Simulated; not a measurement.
# Tl4Pb2Hf2Se8, PBE: a self-consistent calculation at fixed positions

Program: an electronic-structure code (development build), plane waves with its own PAW datasets. The cell is a known structure type with other elements put in, then strained and with its atoms displaced. It was generated, and needn't be a real material.

## Input

Lengths are in Å, energies in eV and positions fractional. Keys for the starting density, mixing and convergence are left out.

```yaml
crystal:
  lattice:
    - [0.011564, 8.287931, 0.004991]
    - [7.732184, -4.133091, 0.000976]
    - [2.212058, -0.000731, -6.33484]
  atoms:
    - { symbol: Tl, position: [0.624376, 0.522209, 0.727638] }
    - { symbol: Tl, position: [0.153215, 0.548509, 0.658036] }
    - { symbol: Tl, position: [0.376539, 0.466438, 0.203949] }
    - { symbol: Tl, position: [0.876619, 0.492247, 0.246316] }
    - { symbol: Pb, position: [0.656184, 0.04171, 0.764267] }
    - { symbol: Pb, position: [0.391432, 0.020816, 0.238313] }
    - { symbol: Hf, position: [0.089063, 0.970544, 0.721794] }
    - { symbol: Hf, position: [0.838579, 0.944139, 0.281132] }
    - { symbol: Se, position: [0.250845, 0.218497, 0.934765] }
    - { symbol: Se, position: [0.984749, 0.770096, 0.539161] }
    - { symbol: Se, position: [0.810672, 0.8286, 0.985526] }
    - { symbol: Se, position: [0.94018, 0.213802, 0.494254] }
    - { symbol: Se, position: [0.471423, 0.216536, 0.541901] }
    - { symbol: Se, position: [0.224522, 0.768364, 0.937349] }
    - { symbol: Se, position: [0.510595, 0.768606, 0.439741] }
    - { symbol: Se, position: [0.787448, 0.23267, 0.066258] }
kpoints:
  mp_grid: { grid: [3, 3, 3], shift: [0.0, 0.0, 0.0] }
magnetization:
  spin_polarized: false
scf:
  occupations: { method: fermi_dirac }
  lower_state_search: "off"
hamiltonian:
  pseudopotentials: { kind: paw }
  xc: pbe
basis:
  ecutwfc: 420
```

## Result

- Free energy: -144791.7248 eV per cell, -9049.4828 eV per atom (its zero depends on the PAW datasets)
- Energy extrapolated to zero smearing: -144791.7201 eV per cell
- Valence electrons: 260
- k-points at the start of the run: 14
- Spin: not polarised

Electrons near each atom are the smooth valence density's integral over a sphere (radii in Å: Tl 1.40, Pb 1.40, Hf 1.40, Se 1.40). The spheres may overlap, only waves up to 11 Å⁻¹ are summed, and the values aren't ionic charges.

| Atom | Electrons |
|---|---|
| Tl 1 | 11.29 |
| Tl 2 | 11.28 |
| Tl 3 | 11.19 |
| Tl 4 | 11.31 |
| Pb 5 | 12.09 |
| Pb 6 | 11.94 |
| Hf 7 | 24.21 |
| Hf 8 | 24.03 |
| Se 9 | 15.03 |
| Se 10 | 15.46 |
| Se 11 | 15.35 |
| Se 12 | 15.19 |
| Se 13 | 15.06 |
| Se 14 | 15.06 |
| Se 15 | 15.20 |
| Se 16 | 15.09 |

Long-wave Fourier components of the smooth valence density, as its integral over the cell times exp(-iG·r), in electrons:

| h k l | d, Å | Re | Im |
|---|---|---|---|
| 0 1 0 | 7.306 | 48.5 | 8.82 |
| 1 0 0 | 7.219 | 25.3 | 12.5 |
| 1 -1 0 | 7.200 | 20.7 | -3.84 |
| 0 0 1 | 6.336 | -12.3 | 6.94 |
| 0 1 1 | 5.830 | -3.18 | -0.23 |
| 1 0 1 | 5.196 | 29.4 | 6.54 |
| 1 -1 -1 | 5.196 | -29.2 | -8.13 |
| 1 0 -1 | 4.421 | -30.0 | -15.4 |
| 1 -1 1 | 4.412 | 28.1 | 5.15 |
| 1 1 0 | 4.205 | 18.7 | 27.1 |
| 1 -2 0 | 4.194 | 18.6 | -12.6 |
| 0 1 -1 | 4.157 | 3.06 | -8.52 |
| 2 -1 0 | 4.144 | -17.2 | 0.27 |
| 1 1 1 | 4.077 | 1.29 | 18.7 |

This state isn't known to be the ground state.
